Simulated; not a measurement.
# EuVO3, a composed functional: a self-consistent calculation at fixed positions

Program: an electronic-structure code (development build), plane waves with its own PAW datasets. The cell is a known structure type with other elements put in, at an estimated volume. It was generated, and needn't be a real material.

## Input

Lengths are in Å, energies in eV and positions fractional. Keys for the starting density, mixing and convergence are left out.

```yaml
crystal:
  lattice:
    - [3.92643881, 0.0, 0.0]
    - [0.0, 3.92643881, 0.0]
    - [0.0, 0.0, 3.92643881]
  atoms:
    - { symbol: Eu, position: [0.5, 0.5, 0.5] }
    - { symbol: V, position: [0.0, 0.0, 0.0] }
    - { symbol: O, position: [0.5, 0.0, 0.0] }
    - { symbol: O, position: [0.0, 0.5, 0.0] }
    - { symbol: O, position: [0.0, 0.0, 0.5] }
kpoints:
  mp_grid: { grid: [5, 5, 5], shift: [0.5, 0.5, 0.5] }
magnetization:
  spin_polarized: false
scf:
  occupations: { method: fermi_dirac }
  lower_state_search: "off"
hamiltonian:
  pseudopotentials: { kind: paw }
  xc:
    exchange: { pbe: { weight: 1.0, kappa: 0.475, mu: 0.1002 } }
    correlation: pbe
basis:
  ecutwfc: 420
```

## Result

- Free energy: -13162.7849 eV per cell, -2632.5570 eV per atom (its zero depends on the PAW datasets)
- Energy extrapolated to zero smearing: -13162.3340 eV per cell
- Valence electrons: 48
- k-points at the start of the run: 10
- Spin: not polarised

Electrons near each atom are the smooth valence density's integral over a sphere (radii in Å: Eu 1.40, V 1.40, O 0.95). The spheres may overlap, only waves up to 11 Å⁻¹ are summed, and the values aren't ionic charges.

| Atom | Electrons |
|---|---|
| Eu 1 | 14.63 |
| V 2 | 13.21 |
| O 3 | 5.65 |
| O 4 | 5.65 |
| O 5 | 5.65 |

Long-wave Fourier components of the smooth valence density, as the integral over the cell of the density times exp(-iG·r), in electrons:

| h k l | d, Å | Re | Im |
|---|---|---|---|
| 0 0 1 | 3.926 | 3.01 | 0.00 |
| 0 1 0 | 3.926 | 3.01 | 0.00 |
| 1 0 0 | 3.926 | 3.01 | 0.00 |
| 0 1 1 | 2.776 | 12.5 | 0.00 |
| 0 1 -1 | 2.776 | 12.5 | 0.00 |
| 1 0 1 | 2.776 | 12.5 | 0.00 |
| 1 0 -1 | 2.776 | 12.5 | 0.00 |
| 1 1 0 | 2.776 | 12.5 | 0.00 |
| 1 -1 0 | 2.776 | 12.5 | 0.00 |
| 1 1 1 | 2.267 | -11.2 | 0.00 |
| 1 1 -1 | 2.267 | -11.2 | 0.00 |
| 1 -1 1 | 2.267 | -11.2 | 0.00 |
| 1 -1 -1 | 2.267 | -11.2 | 0.00 |
| 0 0 2 | 1.963 | 19.9 | 0.00 |

This state isn't known to be the ground state. Spin polarisation was switched off, and a magnetic state may lie much lower.
